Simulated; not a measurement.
# Lu2I2O2, r2SCAN: a self-consistent calculation at fixed positions

Program: an electronic-structure code (development build), plane waves with its own PAW datasets. The cell is a known structure type with other elements put in, at an estimated volume, with no exact symmetry. It was generated, and needn't be a real material.

## Input

Lengths are in Å, energies in eV and positions fractional. Keys for the starting density, mixing and convergence are left out.

```yaml
crystal:
  lattice:
    - [3.66448655, -0.0296794, -0.10258569]
    - [-0.0296794, 3.74131929, 0.09709124]
    - [-0.24430853, 0.23122199, 9.02771281]
  atoms:
    - { symbol: Lu, position: [0.719252, 0.732359, 0.383451] }
    - { symbol: Lu, position: [0.255001, 0.254768, 0.60954] }
    - { symbol: I, position: [0.249106, 0.269031, 0.172748] }
    - { symbol: I, position: [0.759695, 0.680411, 0.818826] }
    - { symbol: O, position: [0.785126, 0.2373, 0.488224] }
    - { symbol: O, position: [0.222023, 0.743242, 0.481526] }
kpoints:
  mp_grid: { grid: [5, 5, 2], shift: [0.5, 0.0, 0.0] }
magnetization:
  spin_polarized: false
scf:
  occupations: { method: fermi_dirac }
  lower_state_search: "off"
hamiltonian:
  pseudopotentials: { kind: paw }
  xc: r2scan
basis:
  ecutwfc: 500
```

## Result

- Free energy: -45691.6344 eV per cell, -7615.2724 eV per atom (its zero depends on the PAW datasets)
- Energy extrapolated to zero smearing: -45691.6344 eV per cell
- Valence electrons: 96
- k-points at the start of the run: 26
- Spin: not polarised

Electrons near each atom are the smooth valence density's integral over a sphere (radii in Å: Lu 1.40, I 1.40, O 0.95). The spheres may overlap, only waves up to 11 Å⁻¹ are summed, and the values aren't ionic charges.

| Atom | Electrons |
|---|---|
| Lu 1 | 23.47 |
| Lu 2 | 23.24 |
| I 3 | 15.22 |
| I 4 | 15.20 |
| O 5 | 5.93 |
| O 6 | 5.94 |

Long-wave Fourier components of the smooth valence density, as its integral over the cell times exp(-iG·r), in electrons:

| h k l | d, Å | Re | Im |
|---|---|---|---|
| 0 0 1 | 9.008 | -33.4 | -1.58 |
| 0 0 2 | 4.504 | 0.71 | 1.45 |
| 0 1 0 | 3.737 | -9.03 | -1.14 |
| 1 0 0 | 3.660 | -1.52 | -0.41 |
| 0 1 1 | 3.516 | 4.01 | -2.58 |
| 1 0 -1 | 3.457 | -1.83 | -2.19 |
| 0 1 -1 | 3.392 | -5.79 | 1.78 |
| 1 0 1 | 3.328 | 4.88 | 2.58 |
| 0 0 3 | 3.003 | -10.3 | -2.99 |
| 0 1 2 | 2.951 | -45.7 | -5.41 |
| 1 0 -2 | 2.919 | 49.4 | -0.32 |
| 0 1 -2 | 2.807 | 50.6 | 1.69 |
| 1 0 2 | 2.768 | -45.8 | -4.13 |
| 1 -1 0 | 2.633 | 40.2 | -1.18 |

This state isn't known to be the ground state.
